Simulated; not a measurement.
# Na2Au2O4, PBE: a self-consistent calculation at fixed positions

Program: an electronic-structure code (development build), plane waves with its own PAW datasets. The cell is strained, with displaced atoms. It was generated, and needn't be a real material.

## Input

Lengths are in Å, energies in eV and positions fractional. Keys for the starting density, mixing and convergence are left out.

```yaml
crystal:
  lattice:
    - [3.902823, 0.025264, -0.029425]
    - [1.914533, -5.718392, -0.07241]
    - [0.042941, -0.057682, -5.670349]
  atoms:
    - { symbol: Na, position: [0.307114, 0.373431, 0.745381] }
    - { symbol: Na, position: [0.696149, 0.624774, 0.247664] }
    - { symbol: Au, position: [0.983938, 0.02012, 0.751383] }
    - { symbol: Au, position: [0.008018, 0.972374, 0.250807] }
    - { symbol: O, position: [0.125254, 0.761146, 0.00177] }
    - { symbol: O, position: [0.866235, 0.240388, 0.505197] }
    - { symbol: O, position: [0.87826, 0.237039, 0.993514] }
    - { symbol: O, position: [0.114507, 0.76386, 0.49853] }
kpoints:
  mp_grid: { grid: [5, 3, 3], shift: [0.0, 0.0, 0.5] }
magnetization:
  spin_polarized: false
scf:
  occupations: { method: fermi_dirac, width: 0.021 }
  lower_state_search: "off"
hamiltonian:
  pseudopotentials: { kind: paw }
  xc: pbe
basis:
  ecutwfc: 420
```

## Result

- Free energy: -31535.6691 eV per cell, -3941.9586 eV per atom (its zero depends on the PAW datasets)
- Energy extrapolated to zero smearing: -31535.6691 eV per cell
- Valence electrons: 80
- k-points at the start of the run: 23
- Spin: not polarised

Electrons near each atom are the smooth valence density's integral over a sphere (radii in Å: Na 1.40, Au 1.40, O 0.95). The spheres may overlap, only waves up to 11 Å⁻¹ are summed, and the values aren't ionic charges.

| Atom | Electrons |
|---|---|
| Na 1 | 8.30 |
| Na 2 | 8.30 |
| Au 3 | 18.62 |
| Au 4 | 18.59 |
| O 5 | 5.71 |
| O 6 | 5.69 |
| O 7 | 5.70 |
| O 8 | 5.74 |

Long-wave Fourier components of the smooth valence density, as its integral over the cell times exp(-iG·r), in electrons:

| h k l | d, Å | Re | Im |
|---|---|---|---|
| 0 1 0 | 5.730 | 22.6 | 0.66 |
| 0 0 1 | 5.669 | -0.06 | 0.30 |
| 0 1 1 | 4.072 | 15.4 | 0.39 |
| 0 1 -1 | 3.989 | -15.0 | 0.04 |
| 1 0 0 | 3.709 | 36.0 | 1.08 |
| 1 1 0 | 3.679 | 35.4 | 1.64 |
| 1 1 1 | 3.116 | -10.1 | -0.31 |
| 1 0 1 | 3.115 | 10.7 | -0.18 |
| 1 0 -1 | 3.092 | -10.5 | -0.15 |
| 1 1 -1 | 3.057 | 10.2 | -0.96 |
| 0 2 0 | 2.865 | 3.91 | 1.14 |
| 0 0 2 | 2.834 | -17.8 | -0.22 |
| 1 -1 0 | 2.748 | 21.5 | -0.47 |
| 1 2 0 | 2.712 | 22.4 | 1.32 |

This state isn't known to be the ground state.
